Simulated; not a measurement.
# Li4Be2B2O6AgPb, r2SCAN: a self-consistent calculation at fixed positions

Program: an electronic-structure code (development build), plane waves with its own PAW datasets. The cell is a stack of two films. It was generated, and needn't be a real material.

## Input

Lengths are in Å, energies in eV and positions fractional. Keys for the starting density, mixing and convergence are left out.

```yaml
crystal:
  lattice:
    - [4.585209, 0.044462, -0.035127]
    - [2.310652, 4.036716, -0.057658]
    - [-0.077123, -0.100896, 10.063417]
  atoms:
    - { symbol: Li, position: [0.33354, 0.683301, 0.343121] }
    - { symbol: Li, position: [0.776375, 0.305841, 0.171128] }
    - { symbol: Be, position: [0.991891, 0.356438, 0.43722] }
    - { symbol: Be, position: [0.12976, 0.656078, 0.084121] }
    - { symbol: B, position: [0.677926, 0.003715, 0.401883] }
    - { symbol: B, position: [0.418744, 0.9981, 0.127776] }
    - { symbol: O, position: [0.720498, 0.259619, 0.36753] }
    - { symbol: O, position: [0.374151, 0.73333, 0.1622] }
    - { symbol: O, position: [0.945318, 0.699529, 0.398384] }
    - { symbol: O, position: [0.172099, 0.302846, 0.119714] }
    - { symbol: O, position: [0.750301, 0.946324, 0.088403] }
    - { symbol: O, position: [0.36392, 0.047625, 0.441163] }
    - { symbol: Ag, position: [0.502815, 0.546846, 0.621395] }
    - { symbol: Li, position: [0.166387, 0.221132, 0.810834] }
    - { symbol: Pb, position: [0.803514, 0.910323, 0.714522] }
    - { symbol: Li, position: [0.493272, 0.551236, 0.905259] }
kpoints:
  mp_grid: { grid: [5, 5, 2], shift: [0.0, 0.0, 0.5] }
magnetization:
  spin_polarized: false
scf:
  occupations: { method: gaussian, width: 0.0399 }
  lower_state_search: "off"
hamiltonian:
  pseudopotentials: { kind: paw }
  xc: r2scan
basis:
  ecutwfc: 500
```

## Result

- Free energy: -24269.8298 eV per cell, -1516.8644 eV per atom (its zero depends on the PAW datasets)
- Energy extrapolated to zero smearing: -24269.8282 eV per cell
- Valence electrons: 91
- k-points at the start of the run: 25
- Spin: not polarised

Electrons near each atom are the smooth valence density's integral over a sphere (radii in Å: Li 1.40, Be 1.31, B 1.15, O 0.95, Ag 1.40, Pb 1.40). The spheres may overlap, only waves up to 11 Å⁻¹ are summed, and the values aren't ionic charges.

| Atom | Electrons |
|---|---|
| Li 1 | 4.18 |
| Li 2 | 3.91 |
| Be 3 | 4.01 |
| Be 4 | 4.35 |
| B 5 | 5.53 |
| B 6 | 5.25 |
| O 7 | 6.00 |
| O 8 | 6.00 |
| O 9 | 6.04 |
| O 10 | 6.04 |
| O 11 | 5.90 |
| O 12 | 5.93 |
| Ag 13 | 18.07 |
| Li 14 | 2.63 |
| Pb 15 | 12.15 |
| Li 16 | 2.52 |

Long-wave Fourier components of the smooth valence density, as its integral over the cell times exp(-iG·r), in electrons:

| h k l | d, Å | Re | Im |
|---|---|---|---|
| 0 0 1 | 10.061 | -15.2 | -2.38 |
| 0 0 2 | 5.030 | -4.91 | -18.1 |
| 0 1 0 | 4.013 | -1.34 | 8.27 |
| 1 1 0 | 4.005 | 8.80 | 5.38 |
| 1 0 0 | 3.957 | -14.7 | 7.62 |
| 0 1 -1 | 3.754 | 12.2 | 0.86 |
| 1 1 -1 | 3.751 | -4.87 | -5.58 |
| 0 1 1 | 3.703 | 0.72 | -8.17 |
| 1 1 1 | 3.692 | -12.0 | 6.08 |
| 1 0 -1 | 3.687 | 15.0 | 0.59 |
| 1 0 1 | 3.679 | 1.75 | -10.3 |
| 0 0 3 | 3.354 | 6.00 | -19.9 |
| 1 1 -2 | 3.169 | -2.29 | 5.48 |
| 0 1 -2 | 3.168 | -7.97 | -10.3 |

This state isn't known to be the ground state.
